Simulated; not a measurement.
# H4I6O2K2, r2SCAN: a self-consistent calculation at fixed positions

Program: an electronic-structure code (development build), plane waves with its own PAW datasets. The cell is strained, with displaced atoms. It was generated, and needn't be a real material.

## Input

Lengths are in Å, energies in eV and positions fractional. Keys for the starting density, mixing and convergence are left out.

```yaml
crystal:
  lattice:
    - [4.483375, 0.050654, 0.013213]
    - [0.109942, 9.841965, 0.44907]
    - [0.331059, 0.389915, 8.554327]
  atoms:
    - { symbol: H, position: [0.379563, 0.796342, 0.369945] }
    - { symbol: H, position: [0.881649, 0.202656, 0.874223] }
    - { symbol: H, position: [0.379865, 0.653272, 0.34573] }
    - { symbol: H, position: [0.88469, 0.35755, 0.835051] }
    - { symbol: I, position: [0.388782, 0.034088, 0.995528] }
    - { symbol: I, position: [0.893997, 0.964743, 0.497101] }
    - { symbol: O, position: [0.407454, 0.742527, 0.284417] }
    - { symbol: O, position: [0.893527, 0.257577, 0.79191] }
    - { symbol: I, position: [0.918179, 0.444133, 0.410826] }
    - { symbol: I, position: [0.468367, 0.546573, 0.898423] }
    - { symbol: K, position: [0.900254, 0.7635, 0.124758] }
    - { symbol: K, position: [0.410868, 0.247791, 0.614517] }
    - { symbol: I, position: [0.168909, 0.250121, 0.201316] }
    - { symbol: I, position: [0.650781, 0.75501, 0.704877] }
kpoints:
  mp_grid: { grid: [4, 2, 2], shift: [0.0, 0.0, 0.5] }
magnetization:
  spin_polarized: false
scf:
  occupations: { method: fermi_dirac }
  lower_state_search: "off"
hamiltonian:
  pseudopotentials: { kind: paw }
  xc: r2scan
basis:
  ecutwfc: 500
```

## Result

- Free energy: -49460.6176 eV per cell, -3532.9013 eV per atom (its zero depends on the PAW datasets)
- Energy extrapolated to zero smearing: -49460.6173 eV per cell
- Valence electrons: 136
- k-points at the start of the run: 8
- Spin: not polarised

Electrons near each atom are the smooth valence density's integral over a sphere (radii in Å: H 0.66, I 1.40, O 0.95, K 1.40). The spheres may overlap, only waves up to 11 Å⁻¹ are summed, and the values aren't ionic charges.

| Atom | Electrons |
|---|---|
| H 1 | 1.11 |
| H 2 | 1.42 |
| H 3 | 0.99 |
| H 4 | 0.79 |
| I 5 | 15.07 |
| I 6 | 15.12 |
| O 7 | 6.02 |
| O 8 | 6.04 |
| I 9 | 15.09 |
| I 10 | 15.16 |
| K 11 | 7.83 |
| K 12 | 7.84 |
| I 13 | 14.97 |
| I 14 | 15.11 |

Long-wave Fourier components of the smooth valence density, as the integral over the cell of the density times exp(-iG·r), in electrons:

| h k l | d, Å | Re | Im |
|---|---|---|---|
| 0 1 0 | 9.810 | 1.19 | -0.80 |
| 0 0 1 | 8.527 | -0.50 | 0.85 |
| 0 1 1 | 6.745 | -9.50 | -1.61 |
| 0 1 -1 | 6.165 | 10.4 | 0.17 |
| 0 2 0 | 4.905 | -6.69 | 3.36 |
| 1 0 0 | 4.479 | -2.88 | 3.51 |
| 0 2 1 | 4.428 | 7.95 | -21.3 |
| 0 0 2 | 4.263 | 4.54 | 5.37 |
| 1 1 0 | 4.104 | -19.1 | -19.3 |
| 0 2 -1 | 4.095 | -7.10 | -23.5 |
| 0 1 2 | 4.046 | 16.6 | -24.2 |
| 1 -1 0 | 4.046 | 22.7 | 12.9 |
| 1 0 1 | 4.032 | -41.1 | -44.8 |
| 1 0 -1 | 3.901 | -6.40 | 2.07 |

This state isn't known to be the ground state.
